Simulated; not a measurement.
# TeRbF6Cs2, a composed functional: a self-consistent calculation at fixed positions

Program: an electronic-structure code (development build), plane waves with its own PAW datasets. The cell is a known structure type with other elements put in, at an estimated volume. It was generated, and needn't be a real material.

## Input

Lengths are in Å, energies in eV and positions fractional. Keys for the starting density, mixing and convergence are left out.

```yaml
crystal:
  lattice:
    - [0.0, 4.85347, 4.85347]
    - [4.85347, 0.0, 4.85347]
    - [4.85347, 4.85347, 0.0]
  atoms:
    - { symbol: Te, position: [0.0, 0.0, 0.0] }
    - { symbol: Rb, position: [0.5, 0.5, 0.5] }
    - { symbol: F, position: [0.765, 0.235, 0.235] }
    - { symbol: F, position: [0.235, 0.765, 0.235] }
    - { symbol: F, position: [0.235, 0.765, 0.765] }
    - { symbol: F, position: [0.765, 0.235, 0.765] }
    - { symbol: F, position: [0.235, 0.235, 0.765] }
    - { symbol: F, position: [0.765, 0.765, 0.235] }
    - { symbol: Cs, position: [0.25, 0.25, 0.25] }
    - { symbol: Cs, position: [0.75, 0.75, 0.75] }
kpoints:
  mp_grid: { grid: [3, 3, 3], shift: [0.0, 0.0, 0.0] }
magnetization:
  spin_polarized: false
scf:
  occupations: { method: cold, width: 0.0112 }
  lower_state_search: "off"
hamiltonian:
  pseudopotentials: { kind: paw }
  xc: { exchange: slater, correlation: pbe }
basis:
  ecutwfc: 420
```

## Result

- Free energy: -25491.3393 eV per cell, -2549.1339 eV per atom (its zero depends on the PAW datasets)
- Energy extrapolated to zero smearing: -25491.3393 eV per cell
- Valence electrons: 85
- k-points at the start of the run: 4
- Spin: not polarised

Electrons near each atom are the smooth valence density's integral over a sphere (radii in Å: Te 1.40, Rb 1.40, F 0.96, Cs 1.40). The spheres may overlap, only waves up to 11 Å⁻¹ are summed, and the values aren't ionic charges.

| Atom | Electrons |
|---|---|
| Te 1 | 13.72 |
| Rb 2 | 7.54 |
| F 3 | 6.60 |
| F 4 | 6.60 |
| F 5 | 6.60 |
| F 6 | 6.60 |
| F 7 | 6.60 |
| F 8 | 6.60 |
| Cs 9 | 6.64 |
| Cs 10 | 6.64 |

Long-wave Fourier components of the smooth valence density, as its integral over the cell times exp(-iG·r), in electrons:

| h k l | d, Å | Re | Im |
|---|---|---|---|
| 0 0 1 | 5.604 | 9.87 | 0.00 |
| 0 1 0 | 5.604 | 9.87 | 0.00 |
| 1 0 0 | 5.604 | 9.87 | 0.00 |
| 1 1 1 | 5.604 | 9.87 | 0.00 |
| 0 1 1 | 4.854 | 20.7 | 0.00 |
| 1 0 1 | 4.854 | 20.7 | 0.00 |
| 1 1 0 | 4.854 | 20.7 | 0.00 |
| 0 1 -1 | 3.432 | 11.4 | 0.00 |
| 1 0 -1 | 3.432 | 11.4 | 0.00 |
| 1 1 2 | 3.432 | 11.4 | 0.00 |
| 1 2 1 | 3.432 | 11.4 | 0.00 |
| 1 -1 0 | 3.432 | 11.4 | 0.00 |
| 2 1 1 | 3.432 | 11.4 | 0.00 |
| 0 1 2 | 2.927 | 3.98 | 0.00 |

This state isn't known to be the ground state.
